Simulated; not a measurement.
# HCu2Cr4, r2SCAN: a self-consistent calculation at fixed positions

Program: an electronic-structure code (development build), plane waves with its own PAW datasets. The cell is a known structure type with other elements put in, at an estimated volume. It was generated, and needn't be a real material.

## Input

Lengths are in Å, energies in eV and positions fractional. Keys for the starting density, mixing and convergence are left out.

```yaml
crystal:
  lattice:
    - [0.0, 4.753108, 0.0]
    - [4.753108, 0.0, 0.0]
    - [2.376554, 2.376554, -4.39522]
  atoms:
    - { symbol: H, position: [0.0, 0.0, 0.0] }
    - { symbol: Cu, position: [0.0, 0.5, 0.0] }
    - { symbol: Cu, position: [0.5, 0.0, 0.0] }
    - { symbol: Cr, position: [0.357, 0.357, 0.7622] }
    - { symbol: Cr, position: [0.643, 0.1192, 0.2378] }
    - { symbol: Cr, position: [0.8808, 0.8808, 0.7622] }
    - { symbol: Cr, position: [0.1192, 0.643, 0.2378] }
kpoints:
  mp_grid: { grid: [4, 4, 4], shift: [0.0, 0.0, 0.0] }
magnetization:
  spin_polarized: false
scf:
  occupations: { method: gaussian, width: 0.0776 }
  lower_state_search: "off"
hamiltonian:
  pseudopotentials: { kind: paw }
  xc: r2scan
basis:
  ecutwfc: 500
```

## Result

- Free energy: -26789.6716 eV per cell, -3827.0959 eV per atom (its zero depends on the PAW datasets)
- Energy extrapolated to zero smearing: -26789.6399 eV per cell
- Valence electrons: 95
- k-points at the start of the run: 13
- Spin: not polarised

Electrons near each atom are the smooth valence density's integral over a sphere (radii in Å: H 0.66, Cu 1.40, Cr 1.40). The spheres may overlap, only waves up to 11 Å⁻¹ are summed, and the values aren't ionic charges.

| Atom | Electrons |
|---|---|
| H 1 | 0.70 |
| Cu 2 | 20.57 |
| Cu 3 | 20.57 |
| Cr 4 | 13.88 |
| Cr 5 | 13.88 |
| Cr 6 | 13.88 |
| Cr 7 | 13.88 |

Long-wave Fourier components of the smooth valence density, as its integral over the cell times exp(-iG·r), in electrons:

| h k l | d, Å | Re | Im |
|---|---|---|---|
| 0 0 1 | 4.395 | 37.5 | 0.00 |
| 0 1 0 | 4.181 | 3.22 | 0.00 |
| 0 1 1 | 4.181 | 3.22 | 0.00 |
| 1 0 0 | 4.181 | 3.22 | 0.00 |
| 1 0 1 | 4.181 | 3.22 | 0.00 |
| 1 1 1 | 3.361 | -29.5 | 0.00 |
| 1 -1 0 | 3.361 | -29.5 | 0.00 |
| 1 1 0 | 2.670 | -26.8 | 33.9 |
| 1 1 2 | 2.670 | -26.8 | -33.9 |
| 1 -1 1 | 2.670 | -26.8 | 33.9 |
| 1 -1 -1 | 2.670 | -26.8 | -33.9 |
| 0 1 2 | 2.494 | -0.98 | 0.00 |
| 0 1 -1 | 2.494 | -0.98 | 0.00 |
| 1 0 2 | 2.494 | -0.98 | 0.00 |

This state isn't known to be the ground state.
